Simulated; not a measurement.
# AgI, Hartree-Fock: a self-consistent calculation at fixed positions

Program: an electronic-structure code (development build), plane waves with its own PAW datasets. The cell is a known structure type with other elements put in, then strained and with its atoms displaced. It was generated, and needn't be a real material.

## Input

Lengths are in Å, energies in eV and positions fractional. Keys for the starting density, mixing and convergence are left out.

```yaml
crystal:
  lattice:
    - [3.721276, -0.012153, -0.02967]
    - [-0.012153, 3.701674, -0.022916]
    - [-0.02967, -0.022916, 3.77064]
  atoms:
    - { symbol: Ag, position: [0.997952, 0.979183, 0.999235] }
    - { symbol: I, position: [0.519535, 0.526567, 0.502678] }
kpoints:
  mp_grid: { grid: [3, 3, 3], shift: [0, 0, 0] }
magnetization:
  spin_polarized: false
scf:
  occupations: { method: fermi_dirac, width: 0.0183 }
hamiltonian:
  pseudopotentials: { kind: paw }
  xc: hf
basis:
  ecutwfc: 420
```

## Result

The hybrid ran on the mesh above. Its free energy and density were then corrected to a 5×5×5 mesh, by adding the change that a PBE run showed between the two meshes.

- Free energy: -14984.2799 eV per cell, -7492.1400 eV per atom (its zero depends on the PAW datasets)
- Valence electrons: 36
- k-points at the start of the run: 14
- Spin: not polarised

Electrons near each atom are the smooth valence density's integral over a sphere (radii in Å: Ag 1.40, I 1.40). The spheres may overlap, only waves up to 11 Å⁻¹ are summed, and the values aren't ionic charges.

| Atom | Electrons |
|---|---|
| Ag 1 | 17.83 |
| I 2 | 15.22 |

Long-wave Fourier components of the smooth valence density, as its integral over the cell times exp(-iG·r), in electrons:

| h k l | d, Å | Re | Im |
|---|---|---|---|
| 0 0 1 | 3.770 | 2.43 | 0.28 |
| 1 0 0 | 3.721 | 2.54 | 1.66 |
| 0 1 0 | 3.701 | 2.50 | 3.88 |
| 1 0 -1 | 2.670 | 20.7 | -0.86 |
| 0 1 -1 | 2.658 | 20.5 | 0.12 |
| 1 -1 0 | 2.633 | 20.4 | -0.96 |
| 1 0 1 | 2.627 | 20.3 | -1.03 |
| 0 1 1 | 2.625 | 20.2 | -0.07 |
| 1 1 0 | 2.615 | 19.8 | -0.89 |
| 1 1 -1 | 2.169 | 2.55 | 3.24 |
| 1 -1 -1 | 2.161 | 2.31 | -1.59 |
| 1 -1 1 | 2.156 | 2.31 | -1.26 |
| 1 1 1 | 2.129 | 2.56 | 3.47 |
| 0 0 2 | 1.885 | 13.7 | -0.12 |

This state isn't known to be the ground state.
